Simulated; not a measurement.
# Rb8F8Au, r2SCAN: a self-consistent calculation at fixed positions

Program: an electronic-structure code (development build), plane waves with its own PAW datasets. The system is an isolated atom, molecule or cluster in a periodic box.

## Input

Lengths are in Å, energies in eV and positions fractional. Keys for the starting density, mixing and convergence are left out.

```yaml
crystal:
  lattice:
    - [15.863174, 0.0, 0.0]
    - [0.0, 16.355631, 0.0]
    - [0.0, 0.0, 14.788066]
  atoms:
    - { symbol: Rb, position: [0.417446856, 0.271744282, 0.612974865] }
    - { symbol: Rb, position: [0.535843325, 0.706855177, 0.675564854] }
    - { symbol: F, position: [0.435933062, 0.565628555, 0.69945028] }
    - { symbol: F, position: [0.5504705, 0.611394674, 0.519172247] }
    - { symbol: Rb, position: [0.671557112, 0.368196877, 0.672785187] }
    - { symbol: Rb, position: [0.719819671, 0.388528163, 0.379401478] }
    - { symbol: F, position: [0.61584968, 0.450140464, 0.518644998] }
    - { symbol: F, position: [0.499088003, 0.405681575, 0.697116714] }
    - { symbol: Rb, position: [0.280180329, 0.613314705, 0.619996142] }
    - { symbol: Rb, position: [0.330228281, 0.635868524, 0.325347754] }
    - { symbol: F, position: [0.384363122, 0.551949362, 0.482874591] }
    - { symbol: F, position: [0.499224124, 0.596523174, 0.303380531] }
    - { symbol: Rb, position: [0.467558924, 0.294345935, 0.321933803] }
    - { symbol: F, position: [0.566546172, 0.436972339, 0.30054972] }
    - { symbol: F, position: [0.452650869, 0.388575578, 0.477814507] }
    - { symbol: Au, position: [0.498706119, 0.501141184, 0.501168554] }
    - { symbol: Rb, position: [0.582757686, 0.728255718, 0.385225091] }
kpoints:
  mp_grid: { grid: [1, 1, 1], shift: [0.0, 0.0, 0.0] }
magnetization:
  spin_polarized: false
scf:
  occupations: { method: fermi_dirac }
  lower_state_search: "off"
hamiltonian:
  pseudopotentials: { kind: paw }
  xc: r2scan
basis:
  ecutwfc: 500
```

## Result

- Free energy: -45868.9307 eV per cell, -2698.1724 eV per atom (its zero depends on the PAW datasets)
- Energy extrapolated to zero smearing: -45868.7658 eV per cell
- Valence electrons: 147
- k-points at the start of the run: 1
- Spin: not polarised

Electrons near each atom are the smooth valence density's integral over a sphere (radii in Å: Rb 1.40, F 0.96, Au 1.40). The spheres may overlap, only waves up to 11 Å⁻¹ are summed, and the values aren't ionic charges.

| Atom | Electrons |
|---|---|
| Rb 1 | 7.44 |
| Rb 2 | 7.44 |
| F 3 | 6.65 |
| F 4 | 6.72 |
| Rb 5 | 7.44 |
| Rb 6 | 7.44 |
| F 7 | 6.70 |
| F 8 | 6.65 |
| Rb 9 | 7.44 |
| Rb 10 | 7.44 |
| F 11 | 6.72 |
| F 12 | 6.65 |
| Rb 13 | 7.44 |
| F 14 | 6.65 |
| F 15 | 6.72 |
| Au 16 | 17.91 |
| Rb 17 | 7.44 |

Long-wave Fourier components of the smooth valence density, as its integral over the cell times exp(-iG·r), in electrons:

| h k l | d, Å | Re | Im |
|---|---|---|---|
| 0 1 0 | 16.356 | -99.2 | 0.65 |
| 1 0 0 | 15.863 | -113 | 0.25 |
| 0 0 1 | 14.788 | -96.4 | -0.12 |
| 1 1 0 | 11.387 | 89.1 | -0.78 |
| 1 -1 0 | 11.387 | 64.2 | 0.19 |
| 0 1 1 | 10.969 | 69.3 | -0.52 |
| 0 1 -1 | 10.969 | 65.9 | -0.34 |
| 1 0 1 | 10.817 | 78.8 | -0.01 |
| 1 0 -1 | 10.817 | 69.9 | -0.29 |
| 1 1 1 | 9.022 | -63.2 | 0.37 |
| 1 1 -1 | 9.022 | -53.5 | 0.62 |
| 1 -1 1 | 9.022 | -48.7 | 0.07 |
| 1 -1 -1 | 9.022 | -44.4 | -0.40 |
| 0 2 0 | 8.178 | 19.4 | -0.51 |

This state isn't known to be the ground state.
